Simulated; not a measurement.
# Sc2Rh6B4Pd6Nd2, PBE: a self-consistent calculation at fixed positions

Program: an electronic-structure code (development build), plane waves with its own PAW datasets. The cell is a stack of two films. It was generated, and needn't be a real material.

## Input

Lengths are in Å, energies in eV and positions fractional. Keys for the starting density, mixing and convergence are left out.

```yaml
crystal:
  lattice:
    - [4.070622, 0.063611, 0.032104]
    - [0.063611, 4.071222, -0.028495]
    - [0.135891, -0.120611, 17.61871]
  atoms:
    - { symbol: Sc, position: [0.171768, 0.640343, 0.16994] }
    - { symbol: Sc, position: [0.163626, 0.623799, 0.399218] }
    - { symbol: Rh, position: [0.666271, 0.618315, 0.065316] }
    - { symbol: Rh, position: [0.662999, 0.625106, 0.281087] }
    - { symbol: Rh, position: [0.684515, 0.128693, 0.16783] }
    - { symbol: Rh, position: [0.645199, 0.157707, 0.397717] }
    - { symbol: Rh, position: [0.143436, 0.147173, 0.053635] }
    - { symbol: Rh, position: [0.169339, 0.148543, 0.279854] }
    - { symbol: B, position: [0.667391, 0.129255, 0.053825] }
    - { symbol: B, position: [0.676779, 0.12478, 0.28216] }
    - { symbol: B, position: [0.434232, 0.992318, 0.532322] }
    - { symbol: B, position: [0.436577, 0.005686, 0.779275] }
    - { symbol: Pd, position: [0.429664, 0.472484, 0.539431] }
    - { symbol: Pd, position: [0.43526, 0.459289, 0.777219] }
    - { symbol: Pd, position: [0.413154, 0.000423, 0.664331] }
    - { symbol: Pd, position: [0.418686, 0.976438, 0.90515] }
    - { symbol: Pd, position: [0.924313, 0.00254, 0.541219] }
    - { symbol: Pd, position: [0.885718, 0.976433, 0.78101] }
    - { symbol: Nd, position: [0.920177, 0.480492, 0.663553] }
    - { symbol: Nd, position: [0.896493, 0.503458, 0.900896] }
kpoints:
  mp_grid: { grid: [5, 5, 1], shift: [0.0, 0.0, 0.0] }
magnetization:
  spin_polarized: false
scf:
  occupations: { method: fermi_dirac }
  lower_state_search: "off"
hamiltonian:
  pseudopotentials: { kind: paw }
  xc: pbe
basis:
  ecutwfc: 420
```

## Result

- Free energy: -99816.7346 eV per cell, -4990.8367 eV per atom (its zero depends on the PAW datasets)
- Energy extrapolated to zero smearing: -99816.0116 eV per cell
- Valence electrons: 272
- k-points at the start of the run: 13
- Spin: not polarised

Electrons near each atom are the smooth valence density's integral over a sphere (radii in Å: Sc 1.40, Rh 1.40, B 1.15, Pd 1.40, Nd 1.40). The spheres may overlap, only waves up to 11 Å⁻¹ are summed, and the values aren't ionic charges.

| Atom | Electrons |
|---|---|
| Sc 1 | 9.72 |
| Sc 2 | 9.52 |
| Rh 3 | 16.59 |
| Rh 4 | 16.61 |
| Rh 5 | 16.71 |
| Rh 6 | 16.36 |
| Rh 7 | 16.52 |
| Rh 8 | 16.61 |
| B 9 | 3.53 |
| B 10 | 3.75 |
| B 11 | 3.27 |
| B 12 | 3.87 |
| Pd 13 | 17.67 |
| Pd 14 | 17.88 |
| Pd 15 | 17.69 |
| Pd 16 | 17.42 |
| Pd 17 | 17.64 |
| Pd 18 | 17.88 |
| Nd 19 | 11.79 |
| Nd 20 | 11.66 |

Long-wave Fourier components of the smooth valence density, as its integral over the cell times exp(-iG·r), in electrons:

| h k l | d, Å | Re | Im |
|---|---|---|---|
| 0 0 1 | 17.616 | -2.27 | 2.67 |
| 0 0 2 | 8.808 | -18.4 | -10.5 |
| 0 0 3 | 5.872 | -6.70 | -1.95 |
| 0 0 4 | 4.404 | 3.91 | -29.1 |
| 0 1 0 | 4.069 | 19.6 | -17.5 |
| 1 0 0 | 4.069 | -21.6 | 11.1 |
| 1 0 1 | 3.978 | 12.6 | -2.71 |
| 0 1 -1 | 3.977 | 8.32 | -1.55 |
| 0 1 1 | 3.953 | -6.16 | 10.9 |
| 1 0 -1 | 3.951 | -7.41 | 8.27 |
| 1 0 2 | 3.716 | 4.07 | -8.08 |
| 0 1 -2 | 3.714 | 0.32 | 0.48 |
| 0 1 2 | 3.674 | -2.77 | -0.42 |
| 1 0 -2 | 3.671 | 3.33 | 0.07 |

This state isn't known to be the ground state.
